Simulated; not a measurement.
# Cu2Zn2, PBE: a self-consistent calculation at fixed positions

Program: an electronic-structure code (development build), plane waves with its own PAW datasets. The cell is strained, with displaced atoms. It was generated, and needn't be a real material.

## Input

Lengths are in Å, energies in eV and positions fractional. Keys for the starting density, mixing and convergence are left out.

```yaml
crystal:
  lattice:
    - [5.853354, -0.042425, -0.043805]
    - [-0.021212, 3.001225, 0.023563]
    - [-0.021903, 0.023563, 2.951316]
  atoms:
    - { symbol: Cu, position: [0.973924, 0.019785, 0.026631] }
    - { symbol: Cu, position: [0.524823, 0.932143, 0.007121] }
    - { symbol: Zn, position: [0.237569, 0.435103, 0.487945] }
    - { symbol: Zn, position: [0.729678, 0.479038, 0.471704] }
kpoints:
  mp_grid: { grid: [3, 6, 6], shift: [0.0, 0.0, 0.0] }
magnetization:
  spin_polarized: false
scf:
  occupations: { method: cold, width: 0.1706 }
  lower_state_search: "off"
hamiltonian:
  pseudopotentials: { kind: paw }
  xc: pbe
basis:
  ecutwfc: 420
```

## Result

- Free energy: -19888.2555 eV per cell, -4972.0639 eV per atom (its zero depends on the PAW datasets)
- Energy extrapolated to zero smearing: -19888.2548 eV per cell
- Valence electrons: 62
- k-points at the start of the run: 56
- Spin: not polarised

Electrons near each atom are the smooth valence density's integral over a sphere (radii in Å: Cu 1.40, Zn 1.40). The spheres may overlap, only waves up to 11 Å⁻¹ are summed, and the values aren't ionic charges.

| Atom | Electrons |
|---|---|
| Cu 1 | 18.77 |
| Cu 2 | 18.80 |
| Zn 3 | 11.40 |
| Zn 4 | 11.75 |

Long-wave Fourier components of the smooth valence density, as its integral over the cell times exp(-iG·r), in electrons:

| h k l | d, Å | Re | Im |
|---|---|---|---|
| 1 0 0 | 5.852 | -0.55 | 5.55 |
| 0 1 0 | 3.001 | 11.6 | -0.25 |
| 0 0 1 | 2.951 | 12.1 | -5.21 |
| 2 0 0 | 2.926 | 11.1 | -3.22 |
| 1 -1 0 | 2.686 | 4.25 | 11.1 |
| 1 1 0 | 2.655 | -1.17 | -3.79 |
| 1 0 -1 | 2.651 | -1.08 | 5.99 |
| 1 0 1 | 2.619 | 1.43 | 2.94 |
| 0 1 1 | 2.121 | 34.6 | 6.12 |
| 2 -1 0 | 2.110 | 32.3 | -3.62 |
| 2 0 -1 | 2.093 | 34.8 | 3.52 |
| 0 1 -1 | 2.088 | 34.9 | 7.66 |
| 2 1 0 | 2.080 | 34.6 | 9.66 |
| 2 0 1 | 2.063 | 34.6 | 2.02 |

This state isn't known to be the ground state.
